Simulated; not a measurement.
# CH4, a composed functional: a self-consistent calculation at fixed positions

Program: an electronic-structure code (development build), plane waves with its own PAW datasets. The system is an isolated atom, molecule or cluster in a periodic box.

## Input

Lengths are in Å, energies in eV and positions fractional. Keys for the starting density, mixing and convergence are left out.

```yaml
crystal:
  lattice:
    - [8.943584, 0.0, 0.0]
    - [0.0, 8.756977, 0.0]
    - [0.0, 0.0, 8.852425]
  atoms:
    - { symbol: C, position: [0.509668298, 0.495283644, 0.480760553] }
    - { symbol: H, position: [0.595992437, 0.412616753, 0.459499254] }
    - { symbol: H, position: [0.526200715, 0.587383247, 0.408167877] }
    - { symbol: H, position: [0.517642416, 0.530602196, 0.591832123] }
    - { symbol: H, position: [0.404007563, 0.442913475, 0.459860763] }
kpoints:
  mp_grid: { grid: [1, 1, 1], shift: [0.0, 0.0, 0.0] }
magnetization:
  spin_polarized: false
scf:
  occupations: { method: fixed }
  lower_state_search: "off"
hamiltonian:
  pseudopotentials: { kind: paw }
  xc: { exchange: { rpw86: 0.37, pbe: 0.63 }, correlation: pbe }
basis:
  ecutwfc: 420
```

## Result

- Free energy: -317.2628 eV per cell, -63.4526 eV per atom (its zero depends on the PAW datasets)
- Valence electrons: 8
- k-points at the start of the run: 1
- Spin: not polarised

Electrons near each atom are the smooth valence density's integral over a sphere (radii in Å: C 1.06, H 0.66). The spheres may overlap, only waves up to 11 Å⁻¹ are summed, and the values aren't ionic charges.

| Atom | Electrons |
|---|---|
| C 1 | 4.76 |
| H 2 | 0.89 |
| H 3 | 0.94 |
| H 4 | 0.95 |
| H 5 | 0.90 |

Long-wave Fourier components of the smooth valence density, as its integral over the cell times exp(-iG·r), in electrons:

| h k l | d, Å | Re | Im |
|---|---|---|---|
| 1 0 0 | 8.944 | -7.22 | 0.49 |
| 0 0 1 | 8.852 | -7.18 | -0.93 |
| 0 1 0 | 8.757 | -7.21 | -0.26 |
| 1 0 1 | 6.292 | 6.55 | 0.38 |
| 1 0 -1 | 6.292 | 6.44 | -1.22 |
| 1 1 0 | 6.257 | 6.54 | -0.27 |
| 1 -1 0 | 6.257 | 6.53 | -0.53 |
| 0 1 1 | 6.226 | 6.45 | 1.09 |
| 0 1 -1 | 6.226 | 6.54 | -0.46 |
| 1 1 1 | 5.110 | -5.91 | -0.51 |
| 1 1 -1 | 5.110 | -5.88 | 0.82 |
| 1 -1 1 | 5.110 | -5.92 | -0.14 |
| 1 -1 -1 | 5.110 | -5.82 | 1.21 |
| 2 0 0 | 4.472 | 5.36 | -0.82 |

This state isn't known to be the ground state.
